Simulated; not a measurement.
# Ge4Rh3NiLu4, PBE: a self-consistent calculation at fixed positions

Program: an electronic-structure code (development build), plane waves with its own PAW datasets. The cell is a crystal's, with a point defect. It was generated, and needn't be a real material.

## Input

Lengths are in Å, energies in eV and positions fractional. Keys for the starting density, mixing and convergence are left out.

```yaml
crystal:
  lattice:
    - [6.779276, -0.050908, 0.049494]
    - [-0.031863, 4.069448, 0.056845]
    - [0.055056, 0.101029, 7.505631]
  atoms:
    - { symbol: Ge, position: [0.786086, 0.274499, 0.615061] }
    - { symbol: Ge, position: [0.71379, 0.756894, 0.10522] }
    - { symbol: Ge, position: [0.298172, 0.240378, 0.890721] }
    - { symbol: Ge, position: [0.222064, 0.750678, 0.395222] }
    - { symbol: Rh, position: [0.14804, 0.253188, 0.56198] }
    - { symbol: Ni, position: [0.340695, 0.77505, 0.05049] }
    - { symbol: Rh, position: [0.662623, 0.241007, 0.94341] }
    - { symbol: Rh, position: [0.836763, 0.733041, 0.432957] }
    - { symbol: Lu, position: [0.492319, 0.226543, 0.300471] }
    - { symbol: Lu, position: [0.99719, 0.736289, 0.809493] }
    - { symbol: Lu, position: [0.021497, 0.246694, 0.195763] }
    - { symbol: Lu, position: [0.502207, 0.767753, 0.694556] }
kpoints:
  mp_grid: { grid: [3, 5, 3], shift: [0.0, 0.0, 0.5] }
magnetization:
  spin_polarized: false
scf:
  occupations: { method: fermi_dirac }
  lower_state_search: "off"
hamiltonian:
  pseudopotentials: { kind: paw }
  xc: pbe
basis:
  ecutwfc: 420
```

## Result

- Free energy: -101167.8780 eV per cell, -8430.6565 eV per atom (its zero depends on the PAW datasets)
- Energy extrapolated to zero smearing: -101167.7667 eV per cell
- Valence electrons: 225
- k-points at the start of the run: 23
- Spin: not polarised

Electrons near each atom are the smooth valence density's integral over a sphere (radii in Å: Ge 1.40, Rh 1.40, Ni 1.38, Lu 1.40). The spheres may overlap, only waves up to 11 Å⁻¹ are summed, and the values aren't ionic charges.

| Atom | Electrons |
|---|---|
| Ge 1 | 13.44 |
| Ge 2 | 13.39 |
| Ge 3 | 13.36 |
| Ge 4 | 13.37 |
| Rh 5 | 16.51 |
| Ni 6 | 17.86 |
| Rh 7 | 16.57 |
| Rh 8 | 16.47 |
| Lu 9 | 22.97 |
| Lu 10 | 22.94 |
| Lu 11 | 22.95 |
| Lu 12 | 22.96 |

Long-wave Fourier components of the smooth valence density, as its integral over the cell times exp(-iG·r), in electrons:

| h k l | d, Å | Re | Im |
|---|---|---|---|
| 0 0 1 | 7.503 | 3.49 | 0.08 |
| 1 0 0 | 6.778 | -1.75 | -3.61 |
| 1 0 1 | 5.067 | -13.7 | -1.32 |
| 1 0 -1 | 4.993 | -5.72 | -2.09 |
| 0 1 0 | 4.068 | 4.84 | 2.15 |
| 0 0 2 | 3.751 | -11.7 | -0.18 |
| 0 1 1 | 3.618 | -21.3 | -1.44 |
| 0 1 -1 | 3.535 | 29.6 | 5.75 |
| 1 -1 0 | 3.512 | -7.83 | -1.99 |
| 1 1 0 | 3.464 | -10.3 | -6.49 |
| 2 0 0 | 3.389 | 15.6 | 1.06 |
| 1 0 2 | 3.303 | 9.32 | 0.05 |
| 1 0 -2 | 3.262 | -11.4 | -1.65 |
| 1 -1 -1 | 3.201 | -6.36 | 3.26 |

This state isn't known to be the ground state.
